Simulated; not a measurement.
# Rb2O7N2F2, a composed functional: a self-consistent calculation at fixed positions

Program: an electronic-structure code (development build), plane waves with its own PAW datasets. The cell is a known structure type with other elements put in, at an estimated volume. It was generated, and needn't be a real material.

## Input

Lengths are in Å, energies in eV and positions fractional. Keys for the starting density, mixing and convergence are left out.

```yaml
crystal:
  lattice:
    - [-5.514679, 0.0, 0.0]
    - [0.0, 0.0, 5.234805]
    - [0.0, 8.029703, 2.617403]
  atoms:
    - { symbol: Rb, position: [0.0, 0.11948, 0.75804] }
    - { symbol: Rb, position: [0.0, 0.87752, 0.24196] }
    - { symbol: O, position: [0.5, 0.2883, 0.7654] }
    - { symbol: O, position: [0.5, 0.0537, 0.2346] }
    - { symbol: O, position: [0.2881, 0.6774, 0.6252] }
    - { symbol: O, position: [0.7119, 0.3026, 0.3748] }
    - { symbol: O, position: [0.7119, 0.6774, 0.6252] }
    - { symbol: O, position: [0.2881, 0.3026, 0.3748] }
    - { symbol: "N", position: [0.5, 0.5503, 0.6754] }
    - { symbol: "N", position: [0.5, 0.2257, 0.3246] }
    - { symbol: F, position: [0.746, 0.768, 0.0] }
    - { symbol: F, position: [0.254, 0.768, 0.0] }
    - { symbol: O, position: [0.0, 0.282, 0.0] }
kpoints:
  mp_grid: { grid: [3, 4, 3], shift: [0.0, 0.0, 0.5] }
magnetization:
  spin_polarized: false
scf:
  occupations: { method: gaussian, width: 0.0205 }
  lower_state_search: "off"
hamiltonian:
  pseudopotentials: { kind: paw }
  xc: { exchange: { rpbe: 0.64, rpw86: 0.36 }, correlation: pbesol }
basis:
  ecutwfc: 420
```

## Result

- Free energy: -12971.0693 eV per cell, -997.7746 eV per atom (its zero depends on the PAW datasets)
- Energy extrapolated to zero smearing: -12971.0621 eV per cell
- Valence electrons: 84
- k-points at the start of the run: 14
- Spin: not polarised

Electrons near each atom are the smooth valence density's integral over a sphere (radii in Å: Rb 1.40, O 0.95, N 1.02, F 0.96). The spheres may overlap, only waves up to 11 Å⁻¹ are summed, and the values aren't ionic charges.

| Atom | Electrons |
|---|---|
| Rb 1 | 7.51 |
| Rb 2 | 7.51 |
| O 3 | 5.68 |
| O 4 | 5.68 |
| O 5 | 5.68 |
| O 6 | 5.68 |
| O 7 | 5.68 |
| O 8 | 5.68 |
| N 9 | 5.84 |
| N 10 | 5.84 |
| F 11 | 6.46 |
| F 12 | 6.46 |
| O 13 | 5.17 |

Long-wave Fourier components of the smooth valence density, as its integral over the cell times exp(-iG·r), in electrons:

| h k l | d, Å | Re | Im |
|---|---|---|---|
| 0 0 1 | 8.030 | 1.08 | 0.00 |
| 1 0 0 | 5.515 | -5.58 | 0.00 |
| 0 1 0 | 4.977 | 2.19 | -2.46 |
| 0 1 1 | 4.977 | 2.19 | -2.46 |
| 1 0 1 | 4.546 | 11.4 | 0.00 |
| 1 0 -1 | 4.546 | 11.4 | 0.00 |
| 0 0 2 | 4.015 | -8.07 | 0.00 |
| 0 1 2 | 3.743 | 13.8 | 17.8 |
| 0 1 -1 | 3.743 | 13.8 | 17.8 |
| 1 1 0 | 3.695 | 7.62 | 3.77 |
| 1 1 1 | 3.695 | 7.62 | 3.77 |
| 1 -1 0 | 3.695 | 7.62 | -3.77 |
| 1 -1 -1 | 3.695 | 7.62 | -3.77 |
| 1 0 2 | 3.246 | 7.51 | 0.00 |

This state isn't known to be the ground state.
